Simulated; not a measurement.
# VF6Cs2, PBE: a self-consistent calculation at fixed positions

Program: an electronic-structure code (development build), plane waves with its own PAW datasets. The cell is a crystal's, with a point defect. It was generated, and needn't be a real material.

## Input

Lengths are in Å, energies in eV and positions fractional. Keys for the starting density, mixing and convergence are left out.

```yaml
crystal:
  lattice:
    - [-0.003321, 4.534771, 4.515942]
    - [4.528679, 0.026154, 4.486467]
    - [4.528103, 4.50472, 0.02673]
  atoms:
    - { symbol: V, position: [0.989055, 0.009809, 0.983094] }
    - { symbol: F, position: [0.80507, 0.200074, 0.218692] }
    - { symbol: F, position: [0.173733, 0.816525, 0.214948] }
    - { symbol: F, position: [0.187178, 0.790805, 0.810504] }
    - { symbol: F, position: [0.778797, 0.196621, 0.791922] }
    - { symbol: F, position: [0.221397, 0.207056, 0.778238] }
    - { symbol: F, position: [0.790194, 0.803412, 0.20047] }
    - { symbol: Cs, position: [0.258404, 0.265509, 0.235472] }
    - { symbol: Cs, position: [0.732401, 0.743041, 0.76323] }
kpoints:
  mp_grid: { grid: [4, 4, 4], shift: [0.0, 0.0, 0.5] }
magnetization:
  spin_polarized: false
scf:
  occupations: { method: gaussian, width: 0.2907 }
  lower_state_search: "off"
hamiltonian:
  pseudopotentials: { kind: paw }
  xc: pbe
basis:
  ecutwfc: 420
```

## Result

- Free energy: -19113.7077 eV per cell, -2123.7453 eV per atom (its zero depends on the PAW datasets)
- Energy extrapolated to zero smearing: -19113.5550 eV per cell
- Valence electrons: 73
- k-points at the start of the run: 32
- Spin: not polarised

Electrons near each atom are the smooth valence density's integral over a sphere (radii in Å: V 1.40, F 0.96, Cs 1.40). The spheres may overlap, only waves up to 11 Å⁻¹ are summed, and the values aren't ionic charges.

| Atom | Electrons |
|---|---|
| V 1 | 13.84 |
| F 2 | 6.69 |
| F 3 | 6.70 |
| F 4 | 6.73 |
| F 5 | 6.72 |
| F 6 | 6.68 |
| F 7 | 6.72 |
| Cs 8 | 6.70 |
| Cs 9 | 6.69 |

Long-wave Fourier components of the smooth valence density, as its integral over the cell times exp(-iG·r), in electrons:

| h k l | d, Å | Re | Im |
|---|---|---|---|
| 1 0 0 | 5.230 | 21.3 | 1.33 |
| 1 1 1 | 5.225 | 20.0 | 1.18 |
| 0 1 0 | 5.184 | 22.1 | -0.89 |
| 0 0 1 | 5.183 | 21.5 | 0.84 |
| 0 1 1 | 4.530 | 14.1 | 0.99 |
| 1 0 1 | 4.506 | 14.1 | -0.45 |
| 1 1 0 | 4.488 | 13.9 | 2.86 |
| 2 1 1 | 3.200 | 6.67 | -0.31 |
| 1 -1 0 | 3.196 | 9.00 | -0.17 |
| 1 1 2 | 3.193 | 6.18 | 3.26 |
| 1 0 -1 | 3.189 | 7.22 | 1.79 |
| 1 2 1 | 3.187 | 6.75 | 1.24 |
| 0 1 -1 | 3.160 | 7.26 | 0.91 |
| 1 -1 -1 | 2.732 | 5.84 | 0.29 |

This state isn't known to be the ground state.
